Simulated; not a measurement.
# Yb2Te2, PBE: a self-consistent calculation at fixed positions

Program: an electronic-structure code (development build), plane waves with its own PAW datasets. The cell is strained, with displaced atoms. It was generated, and needn't be a real material.

## Input

Lengths are in Å, energies in eV and positions fractional. Keys for the starting density, mixing and convergence are left out.

```yaml
crystal:
  lattice:
    - [-3.224631, 6.430288, 3.166631]
    - [3.190902, -0.022255, 3.177413]
    - [3.186903, 3.205408, -0.018257]
  atoms:
    - { symbol: Yb, position: [0.046897, 0.087883, 0.924283] }
    - { symbol: Yb, position: [0.524805, 0.40387, 0.067231] }
    - { symbol: Te, position: [0.211709, 0.759479, 0.576201] }
    - { symbol: Te, position: [0.708252, 0.310807, 0.491169] }
kpoints:
  mp_grid: { grid: [3, 5, 5], shift: [0.0, 0.0, 0.0] }
magnetization:
  spin_polarized: false
scf:
  occupations: { method: fermi_dirac }
  lower_state_search: "off"
hamiltonian:
  pseudopotentials: { kind: paw }
  xc: pbe
basis:
  ecutwfc: 420
```

## Result

- Free energy: -41554.0338 eV per cell, -10388.5085 eV per atom (its zero depends on the PAW datasets)
- Energy extrapolated to zero smearing: -41554.0109 eV per cell
- Valence electrons: 80
- k-points at the start of the run: 38
- Spin: not polarised

Electrons near each atom are the smooth valence density's integral over a sphere (radii in Å: Yb 1.40, Te 1.40). The spheres may overlap, only waves up to 11 Å⁻¹ are summed, and the values aren't ionic charges.

| Atom | Electrons |
|---|---|
| Yb 1 | 22.15 |
| Yb 2 | 22.19 |
| Te 3 | 14.35 |
| Te 4 | 14.33 |

Long-wave Fourier components of the smooth valence density, as the integral over the cell of the density times exp(-iG·r), in electrons:

| h k l | d, Å | Re | Im |
|---|---|---|---|
| 1 0 0 | 7.395 | -1.00 | -3.05 |
| 1 0 1 | 3.875 | 9.07 | 13.9 |
| 0 1 0 | 3.850 | -3.09 | -19.6 |
| 0 1 1 | 3.843 | -1.95 | -3.77 |
| 1 -1 0 | 3.706 | 11.5 | -18.0 |
| 0 0 1 | 3.700 | 12.0 | 5.43 |
| 2 0 0 | 3.698 | 13.2 | -26.6 |
| 1 1 1 | 3.672 | 13.6 | -2.21 |
| 2 0 1 | 3.216 | 48.1 | -7.91 |
| 1 -1 -1 | 3.197 | 48.1 | 3.16 |
| 1 1 0 | 3.184 | 46.2 | -4.75 |
| 2 -1 0 | 2.952 | 8.92 | 14.7 |
| 1 0 -1 | 2.935 | -8.22 | -17.8 |
| 2 1 1 | 2.921 | -0.97 | -7.77 |

This state isn't known to be the ground state.
